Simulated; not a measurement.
# RbHgN3O6, PBE with spin-orbit coupling: a self-consistent calculation at fixed positions

Program: an electronic-structure code (development build), plane waves with its own PAW datasets. The cell matches entry 1010349 of the Crystallography Open Database, at 1.024 times its volume per atom.

## Input

Lengths are in Å, energies in eV and positions fractional. Keys for the starting density, mixing and convergence are left out.

```yaml
crystal:
  lattice:
    - [5.492826, 0.0, 0.0]
    - [0.0, 5.492826, 0.0]
    - [0.0, 0.0, 5.492826]
  atoms:
    - { symbol: Rb, position: [0.0, 0.0, 0.0] }
    - { symbol: Hg, position: [0.5, 0.5, 0.5] }
    - { symbol: "N", position: [0.0, 0.5, 0.5] }
    - { symbol: "N", position: [0.5, 0.0, 0.5] }
    - { symbol: "N", position: [0.5, 0.5, 0.0] }
    - { symbol: O, position: [0.0, 0.24, 0.5] }
    - { symbol: O, position: [0.0, 0.76, 0.5] }
    - { symbol: O, position: [0.5, 0.0, 0.24] }
    - { symbol: O, position: [0.5, 0.0, 0.76] }
    - { symbol: O, position: [0.24, 0.5, 0.0] }
    - { symbol: O, position: [0.76, 0.5, 0.0] }
kpoints:
  mp_grid: { grid: [4, 4, 4], shift: [0.5, 0.5, 0.5] }
magnetization:
  noncollinear: true
  spin_orbit: true
scf:
  occupations: { method: fermi_dirac }
hamiltonian:
  pseudopotentials: { kind: paw_fr }
  xc: pbe
basis:
  ecutwfc: 420
```

## Result

- Free energy: -21654.9191 eV per cell, -1968.6290 eV per atom (its zero depends on the PAW datasets)
- Energy extrapolated to zero smearing: -21654.6483 eV per cell
- Valence electrons: 80
- k-points at the start of the run: 4
- Spin: spinor wavefunctions, with every site's spin moment under 0.01 μB

Electrons near each atom are the smooth valence density's integral over a sphere (radii in Å: Rb 1.40, Hg 1.40, N 1.02, O 0.95). The spheres may overlap, only waves up to 11 Å⁻¹ are summed, and the values aren't ionic charges.

| Atom | Electrons |
|---|---|
| Rb 1 | 7.46 |
| Hg 2 | 18.46 |
| N 3 | 4.94 |
| N 4 | 4.94 |
| N 5 | 4.94 |
| O 6 | 5.51 |
| O 7 | 5.51 |
| O 8 | 5.51 |
| O 9 | 5.51 |
| O 10 | 5.51 |
| O 11 | 5.51 |

Long-wave Fourier components of the smooth valence density, as its integral over the cell times exp(-iG·r), in electrons:

| h k l | d, Å | Re | Im |
|---|---|---|---|
| 0 0 1 | 5.493 | -13.9 | 0.00 |
| 0 1 0 | 5.493 | -13.9 | 0.00 |
| 1 0 0 | 5.493 | -13.9 | 0.00 |
| 0 1 1 | 3.884 | 6.82 | 0.00 |
| 0 1 -1 | 3.884 | 6.82 | 0.00 |
| 1 0 1 | 3.884 | 6.82 | 0.00 |
| 1 0 -1 | 3.884 | 6.82 | 0.00 |
| 1 1 0 | 3.884 | 6.82 | 0.00 |
| 1 -1 0 | 3.884 | 6.82 | 0.00 |
| 1 1 1 | 3.171 | -0.65 | 0.00 |
| 1 1 -1 | 3.171 | -0.65 | 0.00 |
| 1 -1 1 | 3.171 | -0.65 | 0.00 |
| 1 -1 -1 | 3.171 | -0.65 | 0.00 |
| 0 0 2 | 2.746 | 31.6 | 0.00 |

A later search on this cell and these settings reached a state 51 meV per atom lower, so the state above isn't the ground state.
